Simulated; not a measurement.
# B4Rh5Ca2, r2SCAN: a self-consistent calculation at fixed positions

Program: an electronic-structure code (development build), plane waves with its own PAW datasets. The cell is strained, with displaced atoms. It was generated, and needn't be a real material.

## Input

Lengths are in Å, energies in eV and positions fractional. Keys for the starting density, mixing and convergence are left out.

```yaml
crystal:
  lattice:
    - [-5.394414, -0.033897, -0.006013]
    - [2.703385, 0.006647, 5.434958]
    - [2.727401, 4.784975, -0.005924]
  atoms:
    - { symbol: B, position: [0.461387, 0.266378, 0.657705] }
    - { symbol: B, position: [0.776294, 0.23231, 0.302868] }
    - { symbol: B, position: [0.492896, 0.730855, 0.309147] }
    - { symbol: B, position: [0.22159, 0.747171, 0.678804] }
    - { symbol: Rh, position: [0.261514, 0.515404, 0.525771] }
    - { symbol: Rh, position: [0.775101, 0.522479, 0.501736] }
    - { symbol: Rh, position: [0.518327, 0.024039, 0.006929] }
    - { symbol: Ca, position: [0.119669, 0.267654, 0.016622] }
    - { symbol: Ca, position: [0.83738, 0.705489, 0.992689] }
    - { symbol: Rh, position: [0.025852, 0.00776, 0.505576] }
    - { symbol: Rh, position: [0.514157, 0.000197, 0.49997] }
kpoints:
  mp_grid: { grid: [4, 4, 4], shift: [0.5, 0.5, 0.5] }
magnetization:
  spin_polarized: false
scf:
  occupations: { method: fermi_dirac }
  lower_state_search: "off"
hamiltonian:
  pseudopotentials: { kind: paw }
  xc: r2scan
basis:
  ecutwfc: 500
```

## Result

- Free energy: -36351.6440 eV per cell, -3304.6949 eV per atom (its zero depends on the PAW datasets)
- Energy extrapolated to zero smearing: -36351.5872 eV per cell
- Valence electrons: 117
- k-points at the start of the run: 32
- Spin: not polarised

Electrons near each atom are the smooth valence density's integral over a sphere (radii in Å: B 1.15, Rh 1.40, Ca 1.40). The spheres may overlap, only waves up to 11 Å⁻¹ are summed, and the values aren't ionic charges.

| Atom | Electrons |
|---|---|
| B 1 | 3.30 |
| B 2 | 3.54 |
| B 3 | 3.15 |
| B 4 | 3.50 |
| Rh 5 | 17.09 |
| Rh 6 | 16.89 |
| Rh 7 | 17.03 |
| Ca 8 | 8.59 |
| Ca 9 | 8.59 |
| Rh 10 | 16.93 |
| Rh 11 | 16.92 |

Long-wave Fourier components of the smooth valence density, as its integral over the cell times exp(-iG·r), in electrons:

| h k l | d, Å | Re | Im |
|---|---|---|---|
| 0 1 0 | 5.432 | 11.3 | 0.27 |
| 0 0 1 | 4.768 | -30.4 | 1.54 |
| 1 -1 -1 | 4.330 | -5.83 | -0.49 |
| 1 0 -1 | 4.329 | -9.27 | 3.49 |
| 1 -1 0 | 4.296 | -7.98 | -0.04 |
| 1 0 0 | 4.284 | -6.64 | 1.11 |
| 0 1 -1 | 3.590 | 10.8 | -1.81 |
| 0 1 1 | 3.576 | 7.98 | -6.59 |
| 1 -2 -1 | 2.873 | -19.3 | -3.78 |
| 1 1 -1 | 2.873 | -14.3 | 0.60 |
| 1 -2 0 | 2.867 | -17.9 | -0.96 |
| 1 1 0 | 2.856 | -18.0 | -0.10 |
| 0 2 0 | 2.716 | 33.8 | -10.6 |
| 2 -1 -1 | 2.697 | -14.3 | 6.55 |

This state isn't known to be the ground state.
